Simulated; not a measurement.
# Ge4Ca2Be4, r2SCAN: a self-consistent calculation at fixed positions

Program: an electronic-structure code (development build), plane waves with its own PAW datasets. The cell is a slab in vacuum. It was generated, and needn't be a real material.

## Input

Lengths are in Å, energies in eV and positions fractional. Keys for the starting density, mixing and convergence are left out.

```yaml
crystal:
  lattice:
    - [4.012361, 0.0, 0.0]
    - [-0.041911, 9.786897, 0.0]
    - [0.0, 0.0, 15.580086]
  atoms:
    - { symbol: Ge, position: [0.242206, 0.37912, 0.180946] }
    - { symbol: Ge, position: [0.71348, 0.630242, 0.062421] }
    - { symbol: Ca, position: [0.277624, 0.755296, 0.193372] }
    - { symbol: Ca, position: [0.82011, 0.250612, 0.073594] }
    - { symbol: Be, position: [0.241743, 0.143999, 0.200694] }
    - { symbol: Be, position: [0.767031, 0.906101, 0.070001] }
    - { symbol: Ge, position: [0.203149, 0.008832, 0.073546] }
    - { symbol: Ge, position: [0.746633, 0.99342, 0.197306] }
    - { symbol: Be, position: [0.248689, 0.505519, 0.077963] }
    - { symbol: Be, position: [0.79148, 0.493859, 0.192082] }
kpoints:
  mp_grid: { grid: [5, 2, 1], shift: [0.0, 0.5, 0.0] }
magnetization:
  spin_polarized: false
scf:
  occupations: { method: fermi_dirac }
  lower_state_search: "off"
hamiltonian:
  pseudopotentials: { kind: paw }
  xc: r2scan
basis:
  ecutwfc: 500
```

## Result

- Free energy: -21224.6029 eV per cell, -2122.4603 eV per atom (its zero depends on the PAW datasets)
- Energy extrapolated to zero smearing: -21224.5175 eV per cell
- Valence electrons: 84
- k-points at the start of the run: 5
- Spin: not polarised

Electrons near each atom are the smooth valence density's integral over a sphere (radii in Å: Ge 1.40, Ca 1.40, Be 1.31). The spheres may overlap, only waves up to 11 Å⁻¹ are summed, and the values aren't ionic charges.

| Atom | Electrons |
|---|---|
| Ge 1 | 13.31 |
| Ge 2 | 12.91 |
| Ca 3 | 8.42 |
| Ca 4 | 8.51 |
| Be 5 | 1.72 |
| Be 6 | 2.07 |
| Ge 7 | 13.14 |
| Ge 8 | 13.03 |
| Be 9 | 2.04 |
| Be 10 | 1.79 |

Long-wave Fourier components of the smooth valence density, as its integral over the cell times exp(-iG·r), in electrons:

| h k l | d, Å | Re | Im |
|---|---|---|---|
| 0 0 1 | 15.580 | 52.1 | -55.6 |
| 0 1 0 | 9.787 | 7.19 | -0.03 |
| 0 1 1 | 8.287 | 2.18 | -5.27 |
| 0 1 -1 | 8.287 | 4.35 | 6.10 |
| 0 0 2 | 7.790 | -3.61 | -55.6 |
| 0 1 2 | 6.095 | -4.04 | -2.24 |
| 0 1 -2 | 6.095 | -0.82 | 5.94 |
| 0 0 3 | 5.193 | -22.5 | -18.7 |
| 0 2 0 | 4.893 | 11.3 | 0.26 |
| 0 2 1 | 4.669 | 13.0 | -14.0 |
| 0 2 -1 | 4.669 | -0.20 | 1.85 |
| 0 1 3 | 4.588 | -2.57 | 4.00 |
| 0 1 -3 | 4.588 | -1.60 | 3.39 |
| 0 2 2 | 4.144 | -0.94 | -23.2 |

This state isn't known to be the ground state.
